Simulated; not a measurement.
# S8P8, LDA: a self-consistent calculation at fixed positions

Program: an electronic-structure code (development build), plane waves with its own PAW datasets. The cell is disordered. It was generated, and needn't be a real material.

## Input

Lengths are in Å, energies in eV and positions fractional. Keys for the starting density, mixing and convergence are left out.

```yaml
crystal:
  lattice:
    - [7.660022, 1.075958, -0.396059]
    - [-0.842089, 6.788615, 0.299124]
    - [0.339756, 0.050328, 7.805738]
  atoms:
    - { symbol: S, position: [0.558929, 0.486559, 0.076915] }
    - { symbol: S, position: [0.883767, 0.256592, 0.147404] }
    - { symbol: P, position: [0.102684, 0.976788, 0.601203] }
    - { symbol: P, position: [0.664736, 0.736735, 0.535004] }
    - { symbol: P, position: [0.37568, 0.493268, 0.414491] }
    - { symbol: P, position: [0.161631, 0.553356, 0.095271] }
    - { symbol: S, position: [0.108476, 0.971981, 0.97302] }
    - { symbol: S, position: [0.884158, 0.576626, 0.826312] }
    - { symbol: S, position: [0.99346, 0.441327, 0.476746] }
    - { symbol: S, position: [0.593073, 0.925347, 0.162649] }
    - { symbol: S, position: [0.273141, 0.112838, 0.282144] }
    - { symbol: S, position: [0.944811, 0.827345, 0.289674] }
    - { symbol: P, position: [0.754006, 0.066358, 0.83303] }
    - { symbol: P, position: [0.435237, 0.81019, 0.832356] }
    - { symbol: P, position: [0.324356, 0.38602, 0.786765] }
    - { symbol: P, position: [0.675163, 0.180484, 0.463979] }
kpoints:
  mp_grid: { grid: [3, 3, 3], shift: [0.5, 0.5, 0.0] }
magnetization:
  spin_polarized: false
scf:
  occupations: { method: fermi_dirac }
  lower_state_search: "off"
hamiltonian:
  pseudopotentials: { kind: paw }
  xc: lda
basis:
  ecutwfc: 420
```

## Result

- Free energy: -12739.9765 eV per cell, -796.2485 eV per atom (its zero depends on the PAW datasets)
- Energy extrapolated to zero smearing: -12739.7295 eV per cell
- Valence electrons: 88
- k-points at the start of the run: 14
- Spin: not polarised

Electrons near each atom are the smooth valence density's integral over a sphere (radii in Å: S 1.32, P 1.39). The spheres may overlap, only waves up to 11 Å⁻¹ are summed, and the values aren't ionic charges.

| Atom | Electrons |
|---|---|
| S 1 | 4.79 |
| S 2 | 4.78 |
| P 3 | 3.66 |
| P 4 | 3.72 |
| P 5 | 3.73 |
| P 6 | 3.67 |
| S 7 | 4.83 |
| S 8 | 4.78 |
| S 9 | 4.78 |
| S 10 | 4.79 |
| S 11 | 4.79 |
| S 12 | 4.81 |
| P 13 | 3.67 |
| P 14 | 3.72 |
| P 15 | 3.69 |
| P 16 | 3.68 |

Long-wave Fourier components of the smooth valence density, as its integral over the cell times exp(-iG·r), in electrons:

| h k l | d, Å | Re | Im |
|---|---|---|---|
| 0 0 1 | 7.805 | 4.06 | -7.24 |
| 1 0 0 | 7.744 | 4.99 | 2.41 |
| 0 1 0 | 6.840 | 0.86 | 0.95 |
| 1 0 -1 | 5.519 | -1.13 | -0.38 |
| 1 0 1 | 5.476 | -1.53 | -1.13 |
| 0 1 1 | 5.262 | -2.36 | -0.65 |
| 1 1 0 | 5.163 | -0.07 | 0.05 |
| 1 -1 0 | 5.091 | 2.86 | 2.29 |
| 0 1 -1 | 5.034 | 5.20 | 3.97 |
| 1 1 1 | 4.364 | 6.80 | -2.15 |
| 1 -1 -1 | 4.341 | -1.31 | 0.76 |
| 1 1 -1 | 4.251 | 3.73 | -2.30 |
| 1 -1 1 | 4.191 | -0.64 | -0.32 |
| 0 0 2 | 3.903 | 0.32 | 1.76 |

This state isn't known to be the ground state.
